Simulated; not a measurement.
# LuH2, PBE +U with spin-orbit coupling: a self-consistent calculation at fixed positions

Program: an electronic-structure code (development build), plane waves with its own PAW datasets. The cell is strained, with displaced atoms. It was generated, and needn't be a real material.

## Input

Lengths are in Å, energies in eV and positions fractional. Keys for the starting density, mixing and convergence are left out.

```yaml
crystal:
  lattice:
    - [-0.025755, 2.5745, 2.595488]
    - [2.448294, 0.031036, 2.538697]
    - [2.509981, 2.579395, -0.030651]
  atoms:
    - { symbol: Lu, position: [0.987597, 0.018361, 0.985706] }
    - { symbol: H, position: [0.229823, 0.263876, 0.259032] }
    - { symbol: H, position: [0.768191, 0.739143, 0.727387] }
kpoints:
  mp_grid: { grid: [6, 6, 6], shift: [0.5, 0.0, 0.5] }
magnetization:
  noncollinear: true
  spin_orbit: true
scf:
  occupations: { method: fermi_dirac, width: 0.043 }
hamiltonian:
  pseudopotentials: { kind: paw_fr }
  xc: pbe
  hubbard:
    projectors: all-electron-ortho-atomic
    sites: [{ species: Lu, l: f, u_eff: 3.02 }]
basis:
  ecutwfc: 420
```

## Result

- Free energy: -14783.1839 eV per cell, -4927.7280 eV per atom (its zero depends on the PAW datasets)
- Energy extrapolated to zero smearing: -14783.1804 eV per cell
- Valence electrons: 27
- k-points at the start of the run: 108
- Spin: spinor wavefunctions, with every site's spin moment under 0.01 μB

Electrons near each atom are the smooth valence density's integral over a sphere (radii in Å: Lu 1.40, H 0.66). The spheres may overlap, only waves up to 11 Å⁻¹ are summed, and the values aren't ionic charges.

| Atom | Electrons |
|---|---|
| Lu 1 | 22.91 |
| H 2 | 0.69 |
| H 3 | 0.70 |

Eigenvalues of the Hubbard occupation matrices (spin and orbital together):

- Lu 1 4f: 1.00 1.00 1.00 1.00 1.00 1.00 1.00 1.00 1.00 1.00 1.00 1.00 1.00 1.00

Long-wave Fourier components of the smooth valence density, as its integral over the cell times exp(-iG·r), in electrons:

| h k l | d, Å | Re | Im |
|---|---|---|---|
| 0 0 1 | 2.976 | 16.8 | 1.53 |
| 1 0 0 | 2.967 | 17.2 | 1.33 |
| 1 1 1 | 2.927 | 17.0 | 0.89 |
| 0 1 0 | 2.880 | 16.5 | -1.92 |
| 1 1 0 | 2.581 | 14.3 | -0.58 |
| 1 0 1 | 2.561 | 14.0 | 2.54 |
| 0 1 1 | 2.491 | 14.0 | -0.43 |
| 2 1 1 | 1.828 | 12.1 | 1.52 |
| 1 0 -1 | 1.824 | 12.2 | -0.16 |
| 0 1 -1 | 1.808 | 11.8 | -2.32 |
| 1 1 2 | 1.799 | 11.9 | 1.65 |
| 1 -1 0 | 1.773 | 11.5 | 2.12 |
| 1 2 1 | 1.762 | 11.6 | -0.66 |
| 2 1 0 | 1.568 | 9.12 | 0.37 |

This state isn't known to be the ground state.
